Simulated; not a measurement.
# FeO3La, a composed functional: a self-consistent calculation at fixed positions

Program: an electronic-structure code (development build), plane waves with its own PAW datasets. The cell is a slab in vacuum. It was generated, and needn't be a real material.

## Input

Lengths are in Å, energies in eV and positions fractional. Keys for the starting density, mixing and convergence are left out.

```yaml
crystal:
  lattice:
    - [3.833365, 0.0, 0.0]
    - [0.015939, -3.843307, 0.0]
    - [0.0, 0.0, 18.97875565]
  atoms:
    - { symbol: Fe, position: [0.489947, 0.506191, 0.5506102] }
    - { symbol: O, position: [0.014161, 0.503864, 0.55213081] }
    - { symbol: O, position: [0.488052, 0.496755, 0.448177] }
    - { symbol: O, position: [0.505875, 0.012136, 0.54942504] }
    - { symbol: La, position: [0.014994, 0.014547, 0.44786919] }
kpoints:
  mp_grid: { grid: [5, 5, 1], shift: [0.5, 0.0, 0.0] }
magnetization:
  spin_polarized: false
scf:
  occupations: { method: fermi_dirac }
  lower_state_search: "off"
hamiltonian:
  pseudopotentials: { kind: paw }
  xc: { exchange: { rpw86: 0.64, slater: 0.36 }, correlation: vwn5 }
efield:
  axis: 3
  dipole_correction: true
basis:
  ecutwfc: 420
```

## Result

- Free energy: -12475.9320 eV per cell, -2495.1864 eV per atom (its zero depends on the PAW datasets)
- Energy extrapolated to zero smearing: -12475.8167 eV per cell
- Valence electrons: 45
- k-points at the start of the run: 13
- Spin: not polarised

Electrons near each atom are the smooth valence density's integral over a sphere (radii in Å: Fe 1.40, O 0.95, La 1.40). The spheres may overlap, only waves up to 11 Å⁻¹ are summed, and the values aren't ionic charges.

| Atom | Electrons |
|---|---|
| Fe 1 | 16.44 |
| O 2 | 5.62 |
| O 3 | 5.61 |
| O 4 | 5.62 |
| La 5 | 8.09 |

Long-wave Fourier components of the smooth valence density, as its integral over the cell times exp(-iG·r), in electrons:

| h k l | d, Å | Re | Im |
|---|---|---|---|
| 0 0 1 | 18.979 | -42.1 | 3.43 |
| 0 0 2 | 9.489 | 34.1 | -6.73 |
| 0 0 3 | 6.326 | -22.8 | 9.53 |
| 0 0 4 | 4.745 | 10.5 | -11.4 |
| 0 1 0 | 3.843 | -12.2 | -0.40 |
| 1 0 0 | 3.833 | -12.2 | -1.98 |
| 0 0 5 | 3.796 | 1.13 | 12.0 |
| 0 1 1 | 3.767 | 11.2 | -3.64 |
| 0 1 -1 | 3.767 | 11.8 | 4.37 |
| 1 0 1 | 3.757 | 11.6 | -1.98 |
| 1 0 -1 | 3.757 | 11.5 | 5.69 |
| 0 1 2 | 3.562 | -9.15 | 7.06 |
| 0 1 -2 | 3.562 | -10.1 | -7.63 |
| 1 0 2 | 3.554 | -9.92 | 5.55 |

This state isn't known to be the ground state.
